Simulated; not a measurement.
# Ge2Ba2Ga2H2, PBE0: a self-consistent calculation at fixed positions

Program: an electronic-structure code (development build), plane waves with its own PAW datasets. The cell is strained, with displaced atoms. It was generated, and needn't be a real material.

## Input

Lengths are in Å, energies in eV and positions fractional. Keys for the starting density, mixing and convergence are left out.

```yaml
crystal:
  lattice:
    - [6.646237, 3.940333, -0.016275]
    - [-2.127231, 3.787598, -0.00657]
    - [-0.00581, -0.012437, 5.215416]
  atoms:
    - { symbol: Ge, position: [0.14453, 0.530325, 0.411378] }
    - { symbol: Ge, position: [0.639633, 0.011429, 0.459742] }
    - { symbol: Ba, position: [0.995736, 0.015468, 0.002248] }
    - { symbol: Ba, position: [0.504534, 0.520468, 0.97368] }
    - { symbol: Ga, position: [0.323121, 0.996021, 0.535722] }
    - { symbol: Ga, position: [0.8419, 0.482518, 0.550554] }
    - { symbol: H, position: [0.320624, 0.961899, 0.86682] }
    - { symbol: H, position: [0.816633, 0.475937, 0.887586] }
kpoints:
  mp_grid: { grid: [2, 3, 2], shift: [0, 0, 0] }
magnetization:
  spin_polarized: false
scf:
  occupations: { method: gaussian, width: 0.0123 }
hamiltonian:
  pseudopotentials: { kind: paw }
  xc: pbe0
basis:
  ecutwfc: 420
```

## Result

The hybrid ran on the mesh above. Its free energy and density were then corrected to a 3×4×4 mesh, by adding the change that a PBE run showed between the two meshes.

- Free energy: -28100.9587 eV per cell, -3512.6198 eV per atom (its zero depends on the PAW datasets)
- Valence electrons: 76
- k-points at the start of the run: 8
- Spin: not polarised

Electrons near each atom are the smooth valence density's integral over a sphere (radii in Å: Ge 1.40, Ba 1.40, Ga 1.40, H 0.66). The spheres may overlap, only waves up to 11 Å⁻¹ are summed, and the values aren't ionic charges.

| Atom | Electrons |
|---|---|
| Ge 1 | 12.97 |
| Ge 2 | 12.92 |
| Ba 3 | 7.37 |
| Ba 4 | 7.37 |
| Ga 5 | 12.09 |
| Ga 6 | 12.05 |
| H 7 | 0.69 |
| H 8 | 0.68 |

Long-wave Fourier components of the smooth valence density, as its integral over the cell times exp(-iG·r), in electrons:

| h k l | d, Å | Re | Im |
|---|---|---|---|
| 1 0 0 | 7.724 | 0.89 | -0.47 |
| 0 0 1 | 5.215 | -29.3 | -1.22 |
| 0 1 0 | 4.343 | 0.25 | 0.71 |
| 1 0 -1 | 4.331 | 3.50 | 2.56 |
| 1 0 1 | 4.314 | -2.89 | -1.86 |
| 2 0 0 | 3.862 | -6.29 | -2.97 |
| 1 1 0 | 3.824 | -11.0 | -2.28 |
| 1 -1 0 | 3.748 | -18.4 | -1.93 |
| 0 1 -1 | 3.342 | -2.64 | -1.28 |
| 0 1 1 | 3.333 | -0.71 | 1.25 |
| 2 0 -1 | 3.110 | 31.9 | 3.98 |
| 2 0 1 | 3.098 | 6.66 | 2.34 |
| 1 1 -1 | 3.091 | 11.7 | -3.06 |
| 1 1 1 | 3.077 | 36.0 | 0.93 |

This state isn't known to be the ground state.
